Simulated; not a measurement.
# Bi4I4Cu4, r2SCAN: a self-consistent calculation at fixed positions

Program: an electronic-structure code (development build), plane waves with its own PAW datasets. The cell is a known structure type with other elements put in, at an estimated volume. It was generated, and needn't be a real material.

## Input

Lengths are in Å, energies in eV and positions fractional. Keys for the starting density, mixing and convergence are left out.

```yaml
crystal:
  lattice:
    - [8.316233, 0.0, 0.0]
    - [0.0, 9.977513, 0.0]
    - [0.0, 0.0, 4.069646]
  atoms:
    - { symbol: Bi, position: [0.13, 0.127, 0.25] }
    - { symbol: Bi, position: [0.87, 0.873, 0.75] }
    - { symbol: Bi, position: [0.63, 0.373, 0.25] }
    - { symbol: Bi, position: [0.37, 0.627, 0.75] }
    - { symbol: I, position: [0.48, 0.82, 0.25] }
    - { symbol: I, position: [0.52, 0.18, 0.75] }
    - { symbol: I, position: [0.98, 0.68, 0.25] }
    - { symbol: I, position: [0.02, 0.32, 0.75] }
    - { symbol: Cu, position: [0.825, 0.04, 0.25] }
    - { symbol: Cu, position: [0.175, 0.96, 0.75] }
    - { symbol: Cu, position: [0.325, 0.46, 0.25] }
    - { symbol: Cu, position: [0.675, 0.54, 0.75] }
kpoints:
  mp_grid: { grid: [2, 2, 5], shift: [0.5, 0.5, 0.0] }
magnetization:
  spin_polarized: false
scf:
  occupations: { method: fermi_dirac }
  lower_state_search: "off"
hamiltonian:
  pseudopotentials: { kind: paw }
  xc: r2scan
basis:
  ecutwfc: 500
```

## Result

- Free energy: -106275.2938 eV per cell, -8856.2745 eV per atom (its zero depends on the PAW datasets)
- Energy extrapolated to zero smearing: -106275.1400 eV per cell
- Valence electrons: 204
- k-points at the start of the run: 3
- Spin: not polarised

Electrons near each atom are the smooth valence density's integral over a sphere (radii in Å: Bi 1.40, I 1.40, Cu 1.40). The spheres may overlap, only waves up to 11 Å⁻¹ are summed, and the values aren't ionic charges.

| Atom | Electrons |
|---|---|
| Bi 1 | 12.89 |
| Bi 2 | 12.89 |
| Bi 3 | 12.89 |
| Bi 4 | 12.89 |
| I 5 | 15.09 |
| I 6 | 15.09 |
| I 7 | 15.09 |
| I 8 | 15.09 |
| Cu 9 | 18.38 |
| Cu 10 | 18.38 |
| Cu 11 | 18.38 |
| Cu 12 | 18.38 |

Long-wave Fourier components of the smooth valence density, as its integral over the cell times exp(-iG·r), in electrons:

| h k l | d, Å | Re | Im |
|---|---|---|---|
| 1 1 0 | 6.388 | 30.4 | 0.00 |
| 1 -1 0 | 6.388 | 30.4 | 0.00 |
| 0 2 0 | 4.989 | 23.8 | 0.00 |
| 1 2 0 | 4.278 | 2.21 | 0.00 |
| 1 -2 0 | 4.278 | -2.21 | 0.00 |
| 2 0 0 | 4.158 | 8.20 | 0.00 |
| 2 1 0 | 3.838 | -26.0 | 0.00 |
| 2 -1 0 | 3.838 | 26.0 | 0.00 |
| 0 1 1 | 3.768 | -0.09 | 0.00 |
| 0 1 -1 | 3.768 | 0.09 | 0.00 |
| 1 1 1 | 3.432 | 32.4 | 0.00 |
| 1 1 -1 | 3.432 | -32.4 | 0.00 |
| 1 -1 1 | 3.432 | 32.4 | 0.00 |
| 1 -1 -1 | 3.432 | -32.4 | 0.00 |

This state isn't known to be the ground state.
